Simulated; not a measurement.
# PSiOs2Ho, PBE: a self-consistent calculation at fixed positions

Program: an electronic-structure code (development build), plane waves with its own PAW datasets. The cell is a crystal's, with a point defect. It was generated, and needn't be a real material.

## Input

Lengths are in Å, energies in eV and positions fractional. Keys for the starting density, mixing and convergence are left out.

```yaml
crystal:
  lattice:
    - [-0.025702, 4.025773, 0.047144]
    - [4.224036, -0.025702, 0.013216]
    - [2.08368, 1.944791, -4.741201]
  atoms:
    - { symbol: P, position: [0.377473, 0.372705, 0.224983] }
    - { symbol: Si, position: [0.616058, 0.627127, 0.76277] }
    - { symbol: Os, position: [0.766489, 0.265535, 0.479835] }
    - { symbol: Os, position: [0.254209, 0.746411, 0.508209] }
    - { symbol: Ho, position: [0.996926, 0.997749, 0.001066] }
kpoints:
  mp_grid: { grid: [5, 5, 4], shift: [0.0, 0.5, 0.0] }
magnetization:
  spin_polarized: false
scf:
  occupations: { method: fermi_dirac }
  lower_state_search: "off"
hamiltonian:
  pseudopotentials: { kind: paw }
  xc: pbe
basis:
  ecutwfc: 420
```

## Result

- Free energy: -35480.8195 eV per cell, -7096.1639 eV per atom (its zero depends on the PAW datasets)
- Energy extrapolated to zero smearing: -35480.4621 eV per cell
- Valence electrons: 62
- k-points at the start of the run: 51
- Spin: not polarised

Electrons near each atom are the smooth valence density's integral over a sphere (radii in Å: P 1.39, Si 1.40, Os 1.40, Ho 1.40). The spheres may overlap, only waves up to 11 Å⁻¹ are summed, and the values aren't ionic charges.

| Atom | Electrons |
|---|---|
| P 1 | 5.29 |
| Si 2 | 4.21 |
| Os 3 | 15.10 |
| Os 4 | 15.10 |
| Ho 5 | 19.02 |

Long-wave Fourier components of the smooth valence density, as its integral over the cell times exp(-iG·r), in electrons:

| h k l | d, Å | Re | Im |
|---|---|---|---|
| 0 0 1 | 4.770 | -7.31 | -1.86 |
| 0 1 0 | 3.872 | 11.2 | -0.28 |
| 0 1 1 | 3.853 | 11.4 | 0.43 |
| 1 0 0 | 3.740 | 13.2 | -0.34 |
| 1 0 1 | 3.678 | 13.2 | 0.46 |
| 1 -1 0 | 2.932 | -1.73 | 0.60 |
| 1 1 1 | 2.896 | -1.69 | 1.75 |
| 0 1 -1 | 2.549 | 15.3 | -0.42 |
| 0 1 2 | 2.533 | 14.5 | 0.63 |
| 1 0 -1 | 2.524 | 10.9 | 0.03 |
| 1 -1 -1 | 2.512 | 26.7 | -0.30 |
| 1 1 0 | 2.499 | 26.2 | -0.58 |
| 1 -1 1 | 2.484 | 26.2 | -0.41 |
| 1 0 2 | 2.467 | 10.4 | 0.60 |

This state isn't known to be the ground state.
